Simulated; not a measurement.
# Na4Mg2Pb2, PBE: a self-consistent calculation at fixed positions

Program: an electronic-structure code (development build), plane waves with its own PAW datasets. The cell is strained, with displaced atoms. It was generated, and needn't be a real material.

## Input

Lengths are in Å, energies in eV and positions fractional. Keys for the starting density, mixing and convergence are left out.

```yaml
crystal:
  lattice:
    - [5.162696, 0.014818, 0.087507]
    - [-2.568515, 4.511086, -0.03673]
    - [0.174175, 0.016142, 10.359788]
  atoms:
    - { symbol: Na, position: [0.450896, 0.694703, 0.580877] }
    - { symbol: Na, position: [0.713417, 0.36328, 0.068401] }
    - { symbol: Na, position: [0.23505, 0.638752, 0.961053] }
    - { symbol: Na, position: [0.641782, 0.333525, 0.414547] }
    - { symbol: Mg, position: [0.958862, 0.05684, 0.282283] }
    - { symbol: Mg, position: [0.953556, 0.998211, 0.746617] }
    - { symbol: Pb, position: [0.354466, 0.686819, 0.240445] }
    - { symbol: Pb, position: [0.646312, 0.307241, 0.735172] }
kpoints:
  mp_grid: { grid: [4, 4, 2], shift: [0.0, 0.5, 0.5] }
magnetization:
  spin_polarized: false
scf:
  occupations: { method: fermi_dirac }
  lower_state_search: "off"
hamiltonian:
  pseudopotentials: { kind: paw }
  xc: pbe
basis:
  ecutwfc: 420
```

## Result

- Free energy: -33606.2296 eV per cell, -4200.7787 eV per atom (its zero depends on the PAW datasets)
- Energy extrapolated to zero smearing: -33606.2015 eV per cell
- Valence electrons: 84
- k-points at the start of the run: 16
- Spin: not polarised

Electrons near each atom are the smooth valence density's integral over a sphere (radii in Å: Na 1.40, Mg 1.40, Pb 1.40). The spheres may overlap, only waves up to 11 Å⁻¹ are summed, and the values aren't ionic charges.

| Atom | Electrons |
|---|---|
| Na 1 | 8.28 |
| Na 2 | 8.25 |
| Na 3 | 8.27 |
| Na 4 | 8.27 |
| Mg 5 | 8.84 |
| Mg 6 | 8.83 |
| Pb 7 | 12.14 |
| Pb 8 | 12.12 |

Long-wave Fourier components of the smooth valence density, as its integral over the cell times exp(-iG·r), in electrons:

| h k l | d, Å | Re | Im |
|---|---|---|---|
| 0 0 1 | 10.355 | -1.32 | -1.54 |
| 0 0 2 | 5.178 | -18.7 | -2.43 |
| 0 1 0 | 4.518 | -8.00 | -2.28 |
| 1 0 0 | 4.492 | -9.90 | 7.91 |
| 1 -1 0 | 4.470 | -9.18 | 5.90 |
| 1 0 1 | 4.168 | 0.56 | -5.28 |
| 1 -1 1 | 4.146 | -0.50 | 1.22 |
| 0 1 1 | 4.146 | -0.08 | 4.34 |
| 0 1 -1 | 4.137 | -10.3 | -0.77 |
| 1 0 -1 | 4.075 | 14.7 | -5.18 |
| 1 -1 -1 | 4.064 | -17.4 | -4.32 |
| 0 0 3 | 3.452 | 12.7 | -3.17 |
| 1 0 2 | 3.446 | -7.93 | 3.33 |
| 1 -1 2 | 3.431 | -9.44 | -4.51 |

This state isn't known to be the ground state.
